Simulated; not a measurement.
# SrPt3Al2, r2SCAN: a self-consistent calculation at fixed positions

Program: an electronic-structure code (development build), plane waves with its own PAW datasets. The cell is a known structure type with other elements put in, at an estimated volume, with no exact symmetry. It was generated, and needn't be a real material.

## Input

Lengths are in Å, energies in eV and positions fractional. Keys for the starting density, mixing and convergence are left out.

```yaml
crystal:
  lattice:
    - [5.8532525, 0.00572518, 0.03927754]
    - [-2.92166758, 4.9653908, -0.06480214]
    - [0.02700727, -0.03585895, 3.96476293]
  atoms:
    - { symbol: Sr, position: [0.020403, 0.968205, 0.05455] }
    - { symbol: Pt, position: [0.489876, 0.019462, 0.468264] }
    - { symbol: Pt, position: [0.537765, 0.522158, 0.517759] }
    - { symbol: Pt, position: [0.005227, 0.449774, 0.567258] }
    - { symbol: Al, position: [0.709497, 0.384377, 0.062781] }
    - { symbol: Al, position: [0.280785, 0.655919, 0.025206] }
kpoints:
  mp_grid: { grid: [4, 4, 5], shift: [0.5, 0.5, 0.5] }
magnetization:
  spin_polarized: false
scf:
  occupations: { method: gaussian, width: 0.0384 }
  lower_state_search: "off"
hamiltonian:
  pseudopotentials: { kind: paw }
  xc: r2scan
basis:
  ecutwfc: 500
```

## Result

- Free energy: -42251.2395 eV per cell, -7041.8733 eV per atom (its zero depends on the PAW datasets)
- Energy extrapolated to zero smearing: -42251.2387 eV per cell
- Valence electrons: 70
- k-points at the start of the run: 40
- Spin: not polarised

Electrons near each atom are the smooth valence density's integral over a sphere (radii in Å: Sr 1.40, Pt 1.40, Al 1.40). The spheres may overlap, only waves up to 11 Å⁻¹ are summed, and the values aren't ionic charges.

| Atom | Electrons |
|---|---|
| Sr 1 | 8.08 |
| Pt 2 | 17.06 |
| Pt 3 | 17.04 |
| Pt 4 | 17.20 |
| Al 5 | 2.58 |
| Al 6 | 2.46 |

Long-wave Fourier components of the smooth valence density, as its integral over the cell times exp(-iG·r), in electrons:

| h k l | d, Å | Re | Im |
|---|---|---|---|
| 1 0 0 | 5.048 | -8.11 | 1.13 |
| 1 -1 0 | 5.038 | -9.02 | -1.77 |
| 0 1 0 | 4.968 | -9.24 | -2.67 |
| 0 0 1 | 3.964 | -30.7 | 1.58 |
| 1 -1 1 | 3.147 | 10.4 | -4.16 |
| 0 1 -1 | 3.126 | 12.4 | 13.3 |
| 1 0 1 | 3.121 | 15.6 | 2.04 |
| 1 0 -1 | 3.114 | 16.2 | -6.44 |
| 1 -1 -1 | 3.084 | 15.4 | 0.39 |
| 0 1 1 | 3.071 | 14.7 | -5.27 |
| 2 -1 0 | 2.926 | -4.95 | 8.41 |
| 1 1 0 | 2.885 | -5.88 | -5.94 |
| 1 -2 0 | 2.880 | -7.75 | -11.9 |
| 2 0 0 | 2.524 | 29.1 | -4.57 |

This state isn't known to be the ground state.
